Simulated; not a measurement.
# Ir6Sn5Si2, r2SCAN: a self-consistent calculation at fixed positions

Program: an electronic-structure code (development build), plane waves with its own PAW datasets. The cell is a known structure type with other elements put in, at an estimated volume. It was generated, and needn't be a real material.

## Input

Lengths are in Å, energies in eV and positions fractional. Keys for the starting density, mixing and convergence are left out.

```yaml
crystal:
  lattice:
    - [6.710575, 0.0, 0.0]
    - [-3.355287, 5.811531, 0.0]
    - [0.0, 0.0, 5.694472]
  atoms:
    - { symbol: Ir, position: [0.2551, 0.0, 0.2545] }
    - { symbol: Ir, position: [0.7449, 0.7449, 0.7455] }
    - { symbol: Ir, position: [0.0, 0.2551, 0.2545] }
    - { symbol: Ir, position: [0.2551, 0.0, 0.7455] }
    - { symbol: Ir, position: [0.7449, 0.7449, 0.2545] }
    - { symbol: Ir, position: [0.0, 0.2551, 0.7455] }
    - { symbol: Sn, position: [0.3333, 0.6667, 0.5] }
    - { symbol: Sn, position: [0.6667, 0.3333, 0.5] }
    - { symbol: Sn, position: [0.0, 0.5968, 0.0] }
    - { symbol: Sn, position: [0.5968, 0.0, 0.0] }
    - { symbol: Sn, position: [0.4032, 0.4032, 0.0] }
    - { symbol: Si, position: [0.0, 0.0, 0.0] }
    - { symbol: Si, position: [0.0, 0.0, 0.5] }
kpoints:
  mp_grid: { grid: [3, 3, 3], shift: [0.0, 0.0, 0.0] }
magnetization:
  spin_polarized: false
scf:
  occupations: { method: fermi_dirac }
  lower_state_search: "off"
hamiltonian:
  pseudopotentials: { kind: paw }
  xc: r2scan
basis:
  ecutwfc: 500
```

## Result

- Free energy: -103165.2792 eV per cell, -7935.7907 eV per atom (its zero depends on the PAW datasets)
- Energy extrapolated to zero smearing: -103165.2075 eV per cell
- Valence electrons: 180
- k-points at the start of the run: 8
- Spin: not polarised

Electrons near each atom are the smooth valence density's integral over a sphere (radii in Å: Ir 1.40, Sn 1.40, Si 1.40). The spheres may overlap, only waves up to 11 Å⁻¹ are summed, and the values aren't ionic charges.

| Atom | Electrons |
|---|---|
| Ir 1 | 16.47 |
| Ir 2 | 16.47 |
| Ir 3 | 16.47 |
| Ir 4 | 16.47 |
| Ir 5 | 16.47 |
| Ir 6 | 16.47 |
| Sn 7 | 12.21 |
| Sn 8 | 12.21 |
| Sn 9 | 12.40 |
| Sn 10 | 12.40 |
| Sn 11 | 12.40 |
| Si 12 | 5.64 |
| Si 13 | 5.68 |

Long-wave Fourier components of the smooth valence density, as its integral over the cell times exp(-iG·r), in electrons:

| h k l | d, Å | Re | Im |
|---|---|---|---|
| 0 1 0 | 5.811 | 13.8 | 0.00 |
| 1 0 0 | 5.811 | 13.8 | 0.00 |
| 1 -1 0 | 5.811 | 13.8 | 0.00 |
| 0 0 1 | 5.694 | 9.10 | 0.00 |
| 0 1 1 | 4.067 | 2.99 | 0.00 |
| 0 1 -1 | 4.067 | 2.99 | 0.00 |
| 1 0 1 | 4.067 | 2.99 | 0.00 |
| 1 0 -1 | 4.067 | 2.99 | 0.00 |
| 1 -1 1 | 4.067 | 3.00 | 0.00 |
| 1 -1 -1 | 4.067 | 3.00 | 0.00 |
| 1 1 0 | 3.355 | -14.3 | -27.0 |
| 1 -2 0 | 3.355 | -14.3 | -27.0 |
| 2 -1 0 | 3.355 | -14.3 | 27.0 |
| 0 2 0 | 2.906 | -11.8 | 0.00 |

This state isn't known to be the ground state.
